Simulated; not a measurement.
# Ho4In6, PBE: a self-consistent calculation at fixed positions

Program: an electronic-structure code (development build), plane waves with its own PAW datasets. The cell is a known structure type with other elements put in, then strained and with its atoms displaced. It was generated, and needn't be a real material.

## Input

Lengths are in Å, energies in eV and positions fractional. Keys for the starting density, mixing and convergence are left out.

```yaml
crystal:
  lattice:
    - [7.598359, 0.015723, 0.040028]
    - [0.015723, 7.607665, -0.013857]
    - [0.022949, -0.007944, 4.325072]
  atoms:
    - { symbol: Ho, position: [0.207215, 0.637849, 0.566547] }
    - { symbol: Ho, position: [0.339297, 0.170351, 0.552908] }
    - { symbol: Ho, position: [0.815458, 0.327571, 0.519963] }
    - { symbol: Ho, position: [0.675587, 0.777847, 0.432502] }
    - { symbol: In, position: [0.970684, 0.999754, 0.971724] }
    - { symbol: In, position: [0.510816, 0.49317, 0.051196] }
    - { symbol: In, position: [0.370566, 0.86824, 0.01552] }
    - { symbol: In, position: [0.100023, 0.366327, 0.004283] }
    - { symbol: In, position: [0.569803, 0.096428, 0.032488] }
    - { symbol: In, position: [0.877707, 0.585395, 0.987763] }
kpoints:
  mp_grid: { grid: [3, 3, 4], shift: [0.0, 0.5, 0.5] }
magnetization:
  spin_polarized: false
scf:
  occupations: { method: fermi_dirac }
  lower_state_search: "off"
hamiltonian:
  pseudopotentials: { kind: paw }
  xc: pbe
basis:
  ecutwfc: 420
```

## Result

- Free energy: -78855.1261 eV per cell, -7885.5126 eV per atom (its zero depends on the PAW datasets)
- Energy extrapolated to zero smearing: -78853.7407 eV per cell
- Valence electrons: 162
- k-points at the start of the run: 18
- Spin: not polarised

Electrons near each atom are the smooth valence density's integral over a sphere (radii in Å: Ho 1.40, In 1.40). The spheres may overlap, only waves up to 11 Å⁻¹ are summed, and the values aren't ionic charges.

| Atom | Electrons |
|---|---|
| Ho 1 | 18.99 |
| Ho 2 | 19.04 |
| Ho 3 | 19.01 |
| Ho 4 | 19.01 |
| In 5 | 11.40 |
| In 6 | 11.55 |
| In 7 | 11.89 |
| In 8 | 11.86 |
| In 9 | 11.90 |
| In 10 | 11.91 |

Long-wave Fourier components of the smooth valence density, as its integral over the cell times exp(-iG·r), in electrons:

| h k l | d, Å | Re | Im |
|---|---|---|---|
| 0 1 0 | 7.608 | -9.27 | -1.55 |
| 1 0 0 | 7.598 | -7.07 | 0.63 |
| 1 1 0 | 5.387 | -18.2 | -7.75 |
| 1 -1 0 | 5.365 | -15.1 | 0.73 |
| 0 0 1 | 4.325 | -4.69 | 3.60 |
| 0 2 0 | 3.804 | -10.4 | -7.87 |
| 2 0 0 | 3.799 | -14.1 | 9.54 |
| 1 0 1 | 3.776 | 17.9 | 9.36 |
| 0 1 -1 | 3.766 | 0.16 | 2.64 |
| 0 1 1 | 3.754 | 13.4 | -0.90 |
| 1 0 -1 | 3.742 | -9.72 | -9.90 |
| 1 2 0 | 3.407 | -14.2 | 3.87 |
| 2 1 0 | 3.405 | 28.2 | -2.59 |
| 1 -2 0 | 3.396 | 26.9 | -11.1 |

This state isn't known to be the ground state.
